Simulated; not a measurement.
# Ge8Ti4, r2SCAN: a self-consistent calculation at fixed positions

Program: an electronic-structure code (development build), plane waves with its own PAW datasets. The cell is a known structure type with other elements put in, at an estimated volume. It was generated, and needn't be a real material.

## Input

Lengths are in Å, energies in eV and positions fractional. Keys for the starting density, mixing and convergence are left out.

```yaml
crystal:
  lattice:
    - [6.3284, 0.0, 0.0]
    - [0.0, 3.443057, 0.0]
    - [0.0, 0.0, 8.562247]
  atoms:
    - { symbol: Ge, position: [0.865, 0.25, 0.0407] }
    - { symbol: Ge, position: [0.635, 0.75, 0.5407] }
    - { symbol: Ge, position: [0.365, 0.25, 0.4593] }
    - { symbol: Ge, position: [0.135, 0.75, 0.9593] }
    - { symbol: Ti, position: [0.2498, 0.25, 0.1716] }
    - { symbol: Ti, position: [0.2502, 0.75, 0.6716] }
    - { symbol: Ti, position: [0.7498, 0.25, 0.3284] }
    - { symbol: Ti, position: [0.7502, 0.75, 0.8284] }
    - { symbol: Ge, position: [0.9369, 0.25, 0.6319] }
    - { symbol: Ge, position: [0.5631, 0.75, 0.1319] }
    - { symbol: Ge, position: [0.4369, 0.25, 0.8681] }
    - { symbol: Ge, position: [0.0631, 0.75, 0.3681] }
kpoints:
  mp_grid: { grid: [3, 5, 2], shift: [0.5, 0.5, 0.5] }
magnetization:
  spin_polarized: false
scf:
  occupations: { method: gaussian, width: 0.0217 }
  lower_state_search: "off"
hamiltonian:
  pseudopotentials: { kind: paw }
  xc: r2scan
basis:
  ecutwfc: 500
```

## Result

- Free energy: -44443.1357 eV per cell, -3703.5946 eV per atom (its zero depends on the PAW datasets)
- Energy extrapolated to zero smearing: -44443.1348 eV per cell
- Valence electrons: 160
- k-points at the start of the run: 6
- Spin: not polarised

Electrons near each atom are the smooth valence density's integral over a sphere (radii in Å: Ge 1.40, Ti 1.40). The spheres may overlap, only waves up to 11 Å⁻¹ are summed, and the values aren't ionic charges.

| Atom | Electrons |
|---|---|
| Ge 1 | 13.37 |
| Ge 2 | 13.37 |
| Ge 3 | 13.37 |
| Ge 4 | 13.37 |
| Ti 5 | 11.16 |
| Ti 6 | 11.16 |
| Ti 7 | 11.16 |
| Ti 8 | 11.16 |
| Ge 9 | 13.13 |
| Ge 10 | 13.13 |
| Ge 11 | 13.13 |
| Ge 12 | 13.13 |

Long-wave Fourier components of the smooth valence density, as its integral over the cell times exp(-iG·r), in electrons:

| h k l | d, Å | Re | Im |
|---|---|---|---|
| 1 0 1 | 5.089 | 0.86 | 0.00 |
| 1 0 -1 | 5.089 | 0.86 | 0.00 |
| 0 0 2 | 4.281 | 15.6 | 0.00 |
| 1 0 2 | 3.546 | 4.29 | 0.00 |
| 1 0 -2 | 3.546 | -4.29 | 0.00 |
| 0 1 1 | 3.195 | -7.62 | 0.00 |
| 0 1 -1 | 3.195 | 7.62 | 0.00 |
| 2 0 0 | 3.164 | -7.42 | 0.00 |
| 2 0 1 | 2.968 | -10.6 | 0.00 |
| 2 0 -1 | 2.968 | 10.6 | 0.00 |
| 1 1 1 | 2.852 | 4.37 | 0.00 |
| 1 1 -1 | 2.852 | 4.37 | 0.00 |
| 1 -1 1 | 2.852 | -4.37 | 0.00 |
| 1 -1 -1 | 2.852 | -4.37 | 0.00 |

This state isn't known to be the ground state.
